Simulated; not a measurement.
# Mn2S4Cs4, PBE: a self-consistent calculation at fixed positions

Program: an electronic-structure code (development build), plane waves with its own PAW datasets. The cell is strained, with displaced atoms. It was generated, and needn't be a real material.

## Input

Lengths are in Å, energies in eV and positions fractional. Keys for the starting density, mixing and convergence are left out.

```yaml
crystal:
  lattice:
    - [-0.158185, 0.021845, 6.564117]
    - [7.237162, -0.037914, -0.187163]
    - [3.663249, 6.933906, -3.352172]
  atoms:
    - { symbol: Mn, position: [0.252804, 0.002223, 0.000194] }
    - { symbol: Mn, position: [0.754893, 0.002688, 0.005352] }
    - { symbol: S, position: [0.91509, 0.275614, 0.805933] }
    - { symbol: S, position: [0.08639, 0.72765, 0.187473] }
    - { symbol: S, position: [0.59931, 0.078537, 0.189322] }
    - { symbol: S, position: [0.40497, 0.928312, 0.800766] }
    - { symbol: Cs, position: [0.148188, 0.189354, 0.297836] }
    - { symbol: Cs, position: [0.844417, 0.808657, 0.702002] }
    - { symbol: Cs, position: [0.348403, 0.48628, 0.697808] }
    - { symbol: Cs, position: [0.651315, 0.503023, 0.303469] }
kpoints:
  mp_grid: { grid: [3, 3, 3], shift: [0.0, 0.0, 0.0] }
magnetization:
  spin_polarized: false
scf:
  occupations: { method: fermi_dirac }
hamiltonian:
  pseudopotentials: { kind: paw }
  xc: pbe
basis:
  ecutwfc: 420
```

## Result

- Free energy: -34094.3778 eV per cell, -3409.4378 eV per atom (its zero depends on the PAW datasets)
- Energy extrapolated to zero smearing: -34094.1303 eV per cell
- Valence electrons: 90
- k-points at the start of the run: 14
- Spin: not polarised

Electrons near each atom are the smooth valence density's integral over a sphere (radii in Å: Mn 1.40, S 1.32, Cs 1.40). The spheres may overlap, only waves up to 11 Å⁻¹ are summed, and the values aren't ionic charges.

| Atom | Electrons |
|---|---|
| Mn 1 | 14.21 |
| Mn 2 | 14.23 |
| S 3 | 5.25 |
| S 4 | 5.25 |
| S 5 | 5.29 |
| S 6 | 5.24 |
| Cs 7 | 6.70 |
| Cs 8 | 6.70 |
| Cs 9 | 6.70 |
| Cs 10 | 6.70 |

Long-wave Fourier components of the smooth valence density, as its integral over the cell times exp(-iG·r), in electrons:

| h k l | d, Å | Re | Im |
|---|---|---|---|
| 0 0 1 | 6.963 | 26.4 | -0.24 |
| 0 1 0 | 6.443 | 26.4 | -1.03 |
| 0 1 1 | 6.391 | 26.6 | -0.75 |
| 1 0 0 | 5.947 | 0.55 | 0.22 |
| 1 0 -1 | 5.918 | -0.19 | 0.32 |
| 1 -1 -1 | 4.983 | 0.12 | -0.23 |
| 1 1 0 | 4.741 | -0.74 | 0.10 |
| 1 -1 0 | 4.075 | 2.35 | -0.12 |
| 1 -1 -2 | 4.030 | -3.00 | -0.44 |
| 0 1 -1 | 3.924 | 31.3 | 0.13 |
| 1 1 -1 | 3.923 | 1.08 | 1.17 |
| 1 1 1 | 3.916 | -1.27 | -0.47 |
| 0 1 2 | 3.889 | 30.8 | -1.14 |
| 1 0 1 | 3.800 | 1.30 | -0.24 |

This state isn't known to be the ground state.
